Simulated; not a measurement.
# Y2Pt4, revPBE: a self-consistent calculation at fixed positions

Program: an electronic-structure code (development build), plane waves with its own PAW datasets. The cell matches entry 1523663 of the Crystallography Open Database, at 0.962 times its volume per atom.

## Input

Lengths are in Å, energies in eV and positions fractional. Keys for the starting density, mixing and convergence are left out.

```yaml
crystal:
  lattice:
    - [0.0, 3.73956895, 3.73956895]
    - [3.73956895, 0.0, 3.73956895]
    - [3.73956895, 3.73956895, 0.0]
  atoms:
    - { symbol: "Y", position: [0.0, 0.0, 0.0] }
    - { symbol: "Y", position: [0.25, 0.25, 0.25] }
    - { symbol: Pt, position: [0.625, 0.625, 0.625] }
    - { symbol: Pt, position: [0.125, 0.625, 0.625] }
    - { symbol: Pt, position: [0.625, 0.625, 0.125] }
    - { symbol: Pt, position: [0.625, 0.125, 0.625] }
kpoints:
  mp_grid: { grid: [4, 4, 4], shift: [0.0, 0.0, 0.0] }
magnetization:
  spin_polarized: false
scf:
  occupations: { method: methfessel_paxton, width: 0.0441 }
  lower_state_search: "off"
hamiltonian:
  pseudopotentials: { kind: paw }
  xc: revpbe
basis:
  ecutwfc: 420
```

## Result

- Free energy: -57844.2551 eV per cell, -9640.7092 eV per atom (its zero depends on the PAW datasets)
- Energy extrapolated to zero smearing: -57844.2552 eV per cell
- Valence electrons: 94
- k-points at the start of the run: 8
- Spin: not polarised

Electrons near each atom are the smooth valence density's integral over a sphere (radii in Å: Y 1.40, Pt 1.40). The spheres may overlap, only waves up to 11 Å⁻¹ are summed, and the values aren't ionic charges.

| Atom | Electrons |
|---|---|
| Y 1 | 8.98 |
| Y 2 | 8.98 |
| Pt 3 | 17.30 |
| Pt 4 | 17.30 |
| Pt 5 | 17.30 |
| Pt 6 | 17.30 |

Long-wave Fourier components of the smooth valence density, as its integral over the cell times exp(-iG·r), in electrons:

| h k l | d, Å | Re | Im |
|---|---|---|---|
| 0 1 0 | 4.318 | -12.4 | 12.4 |
| 1 0 0 | 4.318 | -12.4 | 12.4 |
| 1 1 1 | 4.318 | -12.4 | -12.4 |
| 0 0 1 | 4.318 | -12.4 | 12.4 |
| 0 1 -1 | 2.644 | 8.82 | 0.00 |
| 1 0 -1 | 2.644 | 8.82 | 0.00 |
| 1 1 2 | 2.644 | 8.82 | 0.00 |
| 1 2 1 | 2.644 | 8.82 | 0.00 |
| 1 -1 0 | 2.644 | 8.82 | 0.00 |
| 2 1 1 | 2.644 | 8.82 | 0.00 |
| 0 1 2 | 2.255 | 14.5 | 14.5 |
| 0 2 1 | 2.255 | 14.5 | 14.5 |
| 1 0 2 | 2.255 | 14.5 | 14.5 |
| 1 2 0 | 2.255 | 14.5 | 14.5 |

This state isn't known to be the ground state.
